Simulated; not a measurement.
# Sb2Rh6Y6, PBE: a self-consistent calculation at fixed positions

Program: an electronic-structure code (development build), plane waves with its own PAW datasets. The cell is a known structure type with other elements put in, then strained and with its atoms displaced. It was generated, and needn't be a real material.

## Input

Lengths are in Å, energies in eV and positions fractional. Keys for the starting density, mixing and convergence are left out.

```yaml
crystal:
  lattice:
    - [4.332679, -0.012881, 0.031947]
    - [2.182228, -5.328713, -0.04742]
    - [-0.101423, -0.163155, -13.862647]
  atoms:
    - { symbol: Sb, position: [0.04605, 0.999031, 0.989614] }
    - { symbol: Sb, position: [0.049423, 0.945212, 0.516789] }
    - { symbol: Rh, position: [0.75224, 0.619096, 0.77848] }
    - { symbol: Rh, position: [0.323744, 0.43761, 0.241295] }
    - { symbol: "Y", position: [0.958359, 0.981169, 0.73126] }
    - { symbol: "Y", position: [0.915845, 0.0774, 0.241329] }
    - { symbol: Rh, position: [0.589444, 0.840341, 0.911118] }
    - { symbol: Rh, position: [0.453691, 0.136481, 0.399795] }
    - { symbol: Rh, position: [0.425078, 0.110529, 0.074087] }
    - { symbol: Rh, position: [0.526632, 0.85793, 0.596078] }
    - { symbol: "Y", position: [0.24527, 0.499431, 0.891251] }
    - { symbol: "Y", position: [0.681564, 0.574289, 0.398381] }
    - { symbol: "Y", position: [0.726127, 0.605138, 0.096566] }
    - { symbol: "Y", position: [0.27816, 0.416062, 0.602597] }
kpoints:
  mp_grid: { grid: [5, 4, 2], shift: [0.0, 0.0, 0.5] }
magnetization:
  spin_polarized: false
scf:
  occupations: { method: fermi_dirac }
  lower_state_search: "off"
hamiltonian:
  pseudopotentials: { kind: paw }
  xc: pbe
basis:
  ecutwfc: 420
```

## Result

- Free energy: -74484.4294 eV per cell, -5320.3164 eV per atom (its zero depends on the PAW datasets)
- Energy extrapolated to zero smearing: -74484.2466 eV per cell
- Valence electrons: 198
- k-points at the start of the run: 20
- Spin: not polarised

Electrons near each atom are the smooth valence density's integral over a sphere (radii in Å: Sb 1.40, Rh 1.40, Y 1.40). The spheres may overlap, only waves up to 11 Å⁻¹ are summed, and the values aren't ionic charges.

| Atom | Electrons |
|---|---|
| Sb 1 | 13.54 |
| Sb 2 | 13.56 |
| Rh 3 | 16.60 |
| Rh 4 | 16.22 |
| Y 5 | 8.96 |
| Y 6 | 8.89 |
| Rh 7 | 16.79 |
| Rh 8 | 16.19 |
| Rh 9 | 16.53 |
| Rh 10 | 16.64 |
| Y 11 | 9.09 |
| Y 12 | 8.80 |
| Y 13 | 8.90 |
| Y 14 | 8.83 |

Long-wave Fourier components of the smooth valence density, as its integral over the cell times exp(-iG·r), in electrons:

| h k l | d, Å | Re | Im |
|---|---|---|---|
| 0 0 1 | 13.859 | 5.02 | 3.86 |
| 0 0 2 | 6.929 | 14.7 | 1.63 |
| 0 1 0 | 5.321 | 23.7 | 13.7 |
| 0 1 1 | 5.007 | -37.3 | 6.20 |
| 0 1 -1 | 4.928 | 34.7 | 0.07 |
| 0 0 3 | 4.620 | 0.90 | 7.85 |
| 0 1 2 | 4.270 | 34.5 | -3.72 |
| 0 1 -2 | 4.173 | 40.4 | 13.2 |
| 1 1 0 | 4.021 | -25.0 | -0.05 |
| 1 0 0 | 4.004 | -25.2 | -1.04 |
| 1 0 -1 | 3.870 | 18.6 | -5.27 |
| 1 1 -1 | 3.867 | -25.0 | 2.97 |
| 1 1 1 | 3.857 | 9.96 | -12.0 |
| 1 0 1 | 3.824 | -12.9 | 13.7 |

This state isn't known to be the ground state.
